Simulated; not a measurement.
# Cs2Fe4Se6, r2SCAN: a self-consistent calculation at fixed positions

Program: an electronic-structure code (development build), plane waves with its own PAW datasets. The cell is a known structure type with other elements put in, then strained and with its atoms displaced. It was generated, and needn't be a real material.

## Input

Lengths are in Å, energies in eV and positions fractional. Keys for the starting density, mixing and convergence are left out.

```yaml
crystal:
  lattice:
    - [5.077388, 5.927409, -0.060713]
    - [5.017308, -5.878031, 0.102597]
    - [-0.024121, 0.077294, -5.531513]
  atoms:
    - { symbol: Cs, position: [0.65265, 0.333996, 0.737025] }
    - { symbol: Cs, position: [0.333603, 0.676647, 0.220822] }
    - { symbol: Fe, position: [0.858081, 0.856462, 0.021917] }
    - { symbol: Fe, position: [0.141857, 0.15503, 0.501803] }
    - { symbol: Fe, position: [0.145687, 0.151306, 0.004685] }
    - { symbol: Fe, position: [0.872748, 0.868844, 0.517558] }
    - { symbol: Se, position: [0.115229, 0.873478, 0.749205] }
    - { symbol: Se, position: [0.872356, 0.108076, 0.248763] }
    - { symbol: Se, position: [0.609736, 0.834786, 0.737999] }
    - { symbol: Se, position: [0.37618, 0.164861, 0.247861] }
    - { symbol: Se, position: [0.831745, 0.620835, 0.253063] }
    - { symbol: Se, position: [0.171721, 0.386496, 0.715398] }
kpoints:
  mp_grid: { grid: [3, 3, 3], shift: [0.0, 0.0, 0.5] }
magnetization:
  spin_polarized: false
scf:
  occupations: { method: cold, width: 0.1887 }
  lower_state_search: "off"
hamiltonian:
  pseudopotentials: { kind: paw }
  xc: r2scan
basis:
  ecutwfc: 500
```

## Result

- Free energy: -62187.7185 eV per cell, -5182.3099 eV per atom (its zero depends on the PAW datasets)
- Energy extrapolated to zero smearing: -62187.7200 eV per cell
- Valence electrons: 178
- k-points at the start of the run: 14
- Spin: not polarised

Electrons near each atom are the smooth valence density's integral over a sphere (radii in Å: Cs 1.40, Fe 1.40, Se 1.40). The spheres may overlap, only waves up to 11 Å⁻¹ are summed, and the values aren't ionic charges.

| Atom | Electrons |
|---|---|
| Cs 1 | 6.69 |
| Cs 2 | 6.70 |
| Fe 3 | 15.86 |
| Fe 4 | 16.01 |
| Fe 5 | 15.70 |
| Fe 6 | 15.85 |
| Se 7 | 15.11 |
| Se 8 | 15.18 |
| Se 9 | 15.02 |
| Se 10 | 15.15 |
| Se 11 | 15.11 |
| Se 12 | 15.21 |

Long-wave Fourier components of the smooth valence density, as its integral over the cell times exp(-iG·r), in electrons:

| h k l | d, Å | Re | Im |
|---|---|---|---|
| 1 0 0 | 7.710 | 44.5 | -1.76 |
| 0 1 0 | 7.633 | 44.9 | 0.23 |
| 1 -1 0 | 5.901 | 65.9 | 1.03 |
| 0 0 1 | 5.530 | -3.57 | -0.91 |
| 1 1 0 | 5.047 | -25.5 | 3.28 |
| 0 1 -1 | 4.531 | 14.8 | 4.51 |
| 1 0 1 | 4.518 | 12.6 | -0.17 |
| 1 0 -1 | 4.469 | -17.1 | 2.26 |
| 0 1 1 | 4.427 | -12.4 | 0.81 |
| 1 -1 1 | 4.092 | -17.1 | -4.70 |
| 1 -1 -1 | 3.980 | 14.9 | -0.83 |
| 2 0 0 | 3.855 | -22.5 | 0.66 |
| 0 2 0 | 3.816 | -24.9 | 1.64 |
| 1 1 -1 | 3.744 | 2.22 | -2.32 |

This state isn't known to be the ground state.
